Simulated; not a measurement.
# V6F8, r2SCAN: a self-consistent calculation at fixed positions

Program: an electronic-structure code (development build), plane waves with its own PAW datasets. The cell is a known structure type with other elements put in, at an estimated volume. It was generated, and needn't be a real material.

## Input

Lengths are in Å, energies in eV and positions fractional. Keys for the starting density, mixing and convergence are left out.

```yaml
crystal:
  lattice:
    - [0.0, 4.51058648, 4.51058648]
    - [4.51058648, 0.0, 4.51058648]
    - [4.51058648, 4.51058648, 0.0]
  atoms:
    - { symbol: V, position: [0.125, 0.125, 0.125] }
    - { symbol: V, position: [0.875, 0.875, 0.875] }
    - { symbol: V, position: [0.5, 0.5, 0.5] }
    - { symbol: V, position: [0.0, 0.5, 0.5] }
    - { symbol: V, position: [0.5, 0.5, 0.0] }
    - { symbol: V, position: [0.5, 0.0, 0.5] }
    - { symbol: F, position: [0.2555, 0.2555, 0.2555] }
    - { symbol: F, position: [0.2665, 0.7445, 0.7445] }
    - { symbol: F, position: [0.2555, 0.2555, 0.7335] }
    - { symbol: F, position: [0.7445, 0.2665, 0.7445] }
    - { symbol: F, position: [0.7335, 0.2555, 0.2555] }
    - { symbol: F, position: [0.7445, 0.7445, 0.7445] }
    - { symbol: F, position: [0.2555, 0.7335, 0.2555] }
    - { symbol: F, position: [0.7445, 0.7445, 0.2665] }
kpoints:
  mp_grid: { grid: [4, 4, 4], shift: [0.0, 0.0, 0.0] }
magnetization:
  spin_polarized: false
scf:
  occupations: { method: fermi_dirac }
  lower_state_search: "off"
hamiltonian:
  pseudopotentials: { kind: paw }
  xc: r2scan
basis:
  ecutwfc: 500
```

## Result

- Free energy: -23972.5617 eV per cell, -1712.3258 eV per atom (its zero depends on the PAW datasets)
- Energy extrapolated to zero smearing: -23972.1437 eV per cell
- Valence electrons: 134
- k-points at the start of the run: 8
- Spin: not polarised

Electrons near each atom are the smooth valence density's integral over a sphere (radii in Å: V 1.40, F 0.96). The spheres may overlap, only waves up to 11 Å⁻¹ are summed, and the values aren't ionic charges.

| Atom | Electrons |
|---|---|
| V 1 | 12.16 |
| V 2 | 12.16 |
| V 3 | 11.98 |
| V 4 | 11.98 |
| V 5 | 11.98 |
| V 6 | 11.98 |
| F 7 | 6.77 |
| F 8 | 6.77 |
| F 9 | 6.77 |
| F 10 | 6.77 |
| F 11 | 6.77 |
| F 12 | 6.77 |
| F 13 | 6.77 |
| F 14 | 6.77 |

Long-wave Fourier components of the smooth valence density, as its integral over the cell times exp(-iG·r), in electrons:

| h k l | d, Å | Re | Im |
|---|---|---|---|
| 0 0 1 | 5.208 | -9.11 | 0.00 |
| 0 1 0 | 5.208 | -9.11 | 0.00 |
| 1 0 0 | 5.208 | -9.11 | 0.00 |
| 1 1 1 | 5.208 | 9.11 | 0.00 |
| 0 1 -1 | 3.189 | 17.6 | 0.00 |
| 1 0 -1 | 3.189 | 17.6 | 0.00 |
| 1 1 2 | 3.189 | -17.6 | 0.00 |
| 1 2 1 | 3.189 | -17.6 | 0.00 |
| 1 -1 0 | 3.189 | 17.6 | 0.00 |
| 2 1 1 | 3.189 | -17.6 | 0.00 |
| 0 1 2 | 2.720 | -25.9 | 0.00 |
| 0 2 1 | 2.720 | -25.9 | 0.00 |
| 1 0 2 | 2.720 | -25.9 | 0.00 |
| 1 1 -1 | 2.720 | 25.9 | 0.00 |

This state isn't known to be the ground state.
